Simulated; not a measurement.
# K2O4Dy2, r2SCAN +U: a self-consistent calculation at fixed positions

Program: an electronic-structure code (development build), plane waves with its own PAW datasets. The cell is a known structure type with other elements put in, at an estimated volume. It was generated, and needn't be a real material.

## Input

Lengths are in Å, energies in eV and positions fractional. Keys for the starting density, mixing and convergence are left out.

```yaml
crystal:
  lattice:
    - [6.786918, 0.0, 0.0]
    - [-1.696729, 0.979608, 6.305856]
    - [1.696729, -2.938823, 0.0]
  atoms:
    - { symbol: K, position: [0.0, 0.0, 0.0] }
    - { symbol: K, position: [0.5, 0.0, 0.0] }
    - { symbol: O, position: [0.1115, 0.669, 0.223] }
    - { symbol: O, position: [0.6115, 0.669, 0.223] }
    - { symbol: O, position: [0.3885, 0.331, 0.777] }
    - { symbol: O, position: [0.8885, 0.331, 0.777] }
    - { symbol: Dy, position: [0.25, 0.5, 0.5], spin: 5.0 }
    - { symbol: Dy, position: [0.75, 0.5, 0.5], spin: -5.0 }
kpoints:
  mp_grid: { grid: [3, 3, 6], shift: [0.0, 0.5, 0.5] }
magnetization:
  spin_polarized: true
scf:
  occupations: { method: fermi_dirac }
hamiltonian:
  pseudopotentials: { kind: paw }
  xc: r2scan
  hubbard:
    sites: [{ species: Dy, l: f, u: 8.19, j: 0.68 }]
    projectors: all-electron-ortho-atomic
basis:
  ecutwfc: 500
```

## Result

- Free energy: -26608.3165 eV per cell, -3326.0396 eV per atom (its zero depends on the PAW datasets)
- Energy extrapolated to zero smearing: -26608.3165 eV per cell
- Valence electrons: 82
- k-points at the start of the run: 27
- Spin: collinear
- Total spin moment of the cell: about 0.0 μB

Electrons near each atom are the smooth valence density's integral over a sphere (radii in Å: K 1.40, O 0.95, Dy 1.40). The spheres may overlap, only waves up to 11 Å⁻¹ are summed, and the values aren't ionic charges. The spin moments are the program's own, from other spheres that don't overlap.

| Atom | Electrons | Spin moment, μB |
|---|---|---|
| K 1 | 7.89 | 0.00 |
| K 2 | 7.89 | 0.00 |
| O 3 | 5.76 | -0.01 |
| O 4 | 5.76 | 0.01 |
| O 5 | 5.76 | -0.01 |
| O 6 | 5.76 | 0.01 |
| Dy 7 | 18.08 | 4.93 |
| Dy 8 | 18.08 | -4.93 |

Long-wave Fourier components of the smooth valence density, as its integral over the cell times exp(-iG·r), in electrons:

| h k l | d, Å | Re | Im |
|---|---|---|---|
| 0 1 0 | 6.306 | -31.2 | 0.00 |
| 0 2 0 | 3.153 | 26.3 | 0.00 |
| 0 0 1 | 2.904 | -11.6 | 0.00 |
| 2 -1 1 | 2.904 | -11.6 | 0.00 |
| 2 0 0 | 2.904 | -11.6 | 0.00 |
| 0 1 -1 | 2.807 | 16.7 | 0.00 |
| 2 0 1 | 2.807 | 16.8 | 0.00 |
| 2 -1 0 | 2.807 | 16.8 | 0.00 |
| 2 1 0 | 2.496 | 42.5 | 0.00 |
| 0 1 1 | 2.496 | 42.6 | 0.00 |
| 2 -2 1 | 2.496 | 42.5 | 0.00 |
| 0 2 -1 | 2.321 | -1.71 | 0.00 |
| 2 1 1 | 2.321 | -1.74 | 0.00 |
| 2 -2 0 | 2.321 | -1.74 | 0.00 |

This state isn't known to be the ground state. An open f shell has many self-consistent states, and a run often ends in a higher one.
